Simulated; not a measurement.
# YbSb, r2SCAN: a self-consistent calculation at fixed positions

Program: an electronic-structure code (development build), plane waves with its own PAW datasets. The cell matches entry 1539153 of the Crystallography Open Database, at 1.010 times its volume per atom.

## Input

Lengths are in Å, energies in eV and positions fractional. Keys for the starting density, mixing and convergence are left out.

```yaml
crystal:
  lattice:
    - [0.0, 3.050433, 3.050433]
    - [3.050433, 0.0, 3.050433]
    - [3.050433, 3.050433, 0.0]
  atoms:
    - { symbol: Yb, position: [0.5, 0.5, 0.5] }
    - { symbol: Sb, position: [0.0, 0.0, 0.0] }
kpoints:
  mp_grid: { grid: [5, 5, 5], shift: [0.0, 0.0, 0.0] }
magnetization:
  spin_polarized: false
scf:
  occupations: { method: fermi_dirac }
  lower_state_search: standard
hamiltonian:
  pseudopotentials: { kind: paw }
  xc: r2scan
basis:
  ecutwfc: 500
```

## Result

- Free energy: -20307.1377 eV per cell, -10153.5689 eV per atom (its zero depends on the PAW datasets)
- Energy extrapolated to zero smearing: -20307.0726 eV per cell
- Valence electrons: 39
- k-points at the start of the run: 10
- Spin: not polarised

Electrons near each atom are the smooth valence density's integral over a sphere (radii in Å: Yb 1.40, Sb 1.40). The spheres may overlap, only waves up to 11 Å⁻¹ are summed, and the values aren't ionic charges.

| Atom | Electrons |
|---|---|
| Yb 1 | 22.00 |
| Sb 2 | 13.31 |

Long-wave Fourier components of the smooth valence density, as its integral over the cell times exp(-iG·r), in electrons:

| h k l | d, Å | Re | Im |
|---|---|---|---|
| 0 0 1 | 3.522 | -7.74 | 0.00 |
| 0 1 0 | 3.522 | -7.74 | 0.00 |
| 1 0 0 | 3.522 | -7.74 | 0.00 |
| 1 1 1 | 3.522 | -7.74 | 0.00 |
| 0 1 1 | 3.050 | 25.6 | 0.00 |
| 1 0 1 | 3.050 | 25.6 | 0.00 |
| 1 1 0 | 3.050 | 25.6 | 0.00 |
| 0 1 -1 | 2.157 | 19.2 | 0.00 |
| 1 0 -1 | 2.157 | 19.2 | 0.00 |
| 1 1 2 | 2.157 | 19.2 | 0.00 |
| 1 2 1 | 2.157 | 19.2 | 0.00 |
| 1 -1 0 | 2.157 | 19.2 | 0.00 |
| 2 1 1 | 2.157 | 19.2 | 0.00 |
| 0 1 2 | 1.839 | -5.64 | 0.00 |

This state isn't known to be the ground state.
